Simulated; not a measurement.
# Cu2F4, PBE0: a self-consistent calculation at fixed positions

Program: an electronic-structure code (development build), plane waves with its own PAW datasets. The cell is a known structure type with other elements put in, at an estimated volume. It was generated, and needn't be a real material.

## Input

Lengths are in Å, energies in eV and positions fractional. Keys for the starting density, mixing and convergence are left out.

```yaml
crystal:
  lattice:
    - [4.92933429, 0.0, 0.0]
    - [0.0, 4.92933429, 0.0]
    - [0.0, 0.0, 3.36586187]
  atoms:
    - { symbol: Cu, position: [0.0, 0.0, 0.0], spin: 1.0 }
    - { symbol: Cu, position: [0.5, 0.5, 0.5], spin: -1.0 }
    - { symbol: F, position: [0.302, 0.302, 0.0], spin: 0.0 }
    - { symbol: F, position: [0.198, 0.802, 0.5], spin: 0.0 }
    - { symbol: F, position: [0.698, 0.698, 0.0], spin: 0.0 }
    - { symbol: F, position: [0.802, 0.198, 0.5], spin: 0.0 }
kpoints:
  mp_grid: { grid: [4, 4, 5], shift: [0, 0, 0] }
magnetization:
  spin_polarized: true
scf:
  occupations: { method: fermi_dirac }
hamiltonian:
  pseudopotentials: { kind: paw }
  xc: pbe0
basis:
  ecutwfc: 420
```

## Result

- Free energy: -16480.0349 eV per cell, -2746.6725 eV per atom (its zero depends on the PAW datasets)
- Energy extrapolated to zero smearing: -16480.0349 eV per cell
- Valence electrons: 66
- k-points at the start of the run: 21
- Spin: collinear
- Total spin moment of the cell: about 0.0 μB

Electrons near each atom are the smooth valence density's integral over a sphere (radii in Å: Cu 1.40, F 0.96). The spheres may overlap, only waves up to 11 Å⁻¹ are summed, and the values aren't ionic charges. The spin moments are the program's own, from other spheres that don't overlap.

| Atom | Electrons | Spin moment, μB |
|---|---|---|
| Cu 1 | 17.95 | 0.87 |
| Cu 2 | 17.95 | -0.87 |
| F 3 | 6.72 | 0.02 |
| F 4 | 6.72 | -0.02 |
| F 5 | 6.72 | 0.02 |
| F 6 | 6.72 | -0.02 |

Long-wave Fourier components of the smooth valence density, as its integral over the cell times exp(-iG·r), in electrons:

| h k l | d, Å | Re | Im |
|---|---|---|---|
| 1 1 0 | 3.486 | 32.6 | 0.00 |
| 1 -1 0 | 3.486 | 32.6 | 0.00 |
| 0 1 1 | 2.780 | 20.9 | 0.00 |
| 0 1 -1 | 2.780 | 20.9 | 0.00 |
| 1 0 1 | 2.780 | 20.9 | 0.00 |
| 1 0 -1 | 2.780 | 20.9 | 0.00 |
| 0 2 0 | 2.465 | 10.7 | 0.00 |
| 2 0 0 | 2.465 | 10.7 | 0.00 |
| 1 1 1 | 2.421 | -17.1 | 0.00 |
| 1 1 -1 | 2.421 | -17.1 | 0.00 |
| 1 -1 1 | 2.421 | 17.1 | 0.00 |
| 1 -1 -1 | 2.421 | 17.1 | 0.00 |
| 1 2 0 | 2.204 | 10.3 | 0.00 |
| 1 -2 0 | 2.204 | -10.3 | 0.00 |

This state isn't known to be the ground state.
